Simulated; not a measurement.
# Se2Tl4, PBE: a self-consistent calculation at fixed positions

Program: an electronic-structure code (development build), plane waves with its own PAW datasets. The cell is a known structure type with other elements put in, then strained and with its atoms displaced. It was generated, and needn't be a real material.

## Input

Lengths are in Å, energies in eV and positions fractional. Keys for the starting density, mixing and convergence are left out.

```yaml
crystal:
  lattice:
    - [6.228504, -0.04688, -0.085559]
    - [-3.154851, 5.326707, 0.21782]
    - [-0.111767, 0.264033, 8.014836]
  atoms:
    - { symbol: Se, position: [0.331709, 0.614816, 0.242158] }
    - { symbol: Se, position: [0.67568, 0.268887, 0.752703] }
    - { symbol: Tl, position: [0.058663, 0.051012, 0.990442] }
    - { symbol: Tl, position: [0.982174, 0.990242, 0.443573] }
    - { symbol: Tl, position: [0.693475, 0.342164, 0.24021] }
    - { symbol: Tl, position: [0.403104, 0.668927, 0.716849] }
kpoints:
  mp_grid: { grid: [4, 4, 3], shift: [0.5, 0.0, 0.0] }
magnetization:
  spin_polarized: false
scf:
  occupations: { method: fermi_dirac }
  lower_state_search: "off"
hamiltonian:
  pseudopotentials: { kind: paw }
  xc: pbe
basis:
  ecutwfc: 420
```

## Result

- Free energy: -56715.0232 eV per cell, -9452.5039 eV per atom (its zero depends on the PAW datasets)
- Energy extrapolated to zero smearing: -56715.0160 eV per cell
- Valence electrons: 84
- k-points at the start of the run: 24
- Spin: not polarised

Electrons near each atom are the smooth valence density's integral over a sphere (radii in Å: Se 1.40, Tl 1.40). The spheres may overlap, only waves up to 11 Å⁻¹ are summed, and the values aren't ionic charges.

| Atom | Electrons |
|---|---|
| Se 1 | 14.73 |
| Se 2 | 14.72 |
| Tl 3 | 11.10 |
| Tl 4 | 11.09 |
| Tl 5 | 11.09 |
| Tl 6 | 11.11 |

Long-wave Fourier components of the smooth valence density, as its integral over the cell times exp(-iG·r), in electrons:

| h k l | d, Å | Re | Im |
|---|---|---|---|
| 0 0 1 | 8.000 | 0.02 | -3.52 |
| 1 -1 0 | 5.400 | -1.39 | 8.07 |
| 1 0 0 | 5.335 | -5.62 | 1.50 |
| 0 1 0 | 5.294 | -3.03 | -6.96 |
| 1 -1 -1 | 4.598 | -3.77 | 3.65 |
| 0 1 1 | 4.554 | 6.82 | 0.87 |
| 1 0 1 | 4.459 | -7.93 | -9.55 |
| 1 0 -1 | 4.418 | 9.86 | 3.37 |
| 1 -1 1 | 4.362 | 4.00 | -9.11 |
| 0 1 -1 | 4.287 | -6.29 | -11.6 |
| 0 0 2 | 4.000 | -26.8 | 1.30 |
| 1 -1 -2 | 3.305 | 26.9 | -12.4 |
| 0 1 2 | 3.297 | 33.3 | 10.7 |
| 1 0 2 | 3.216 | 28.8 | 3.46 |

This state isn't known to be the ground state.
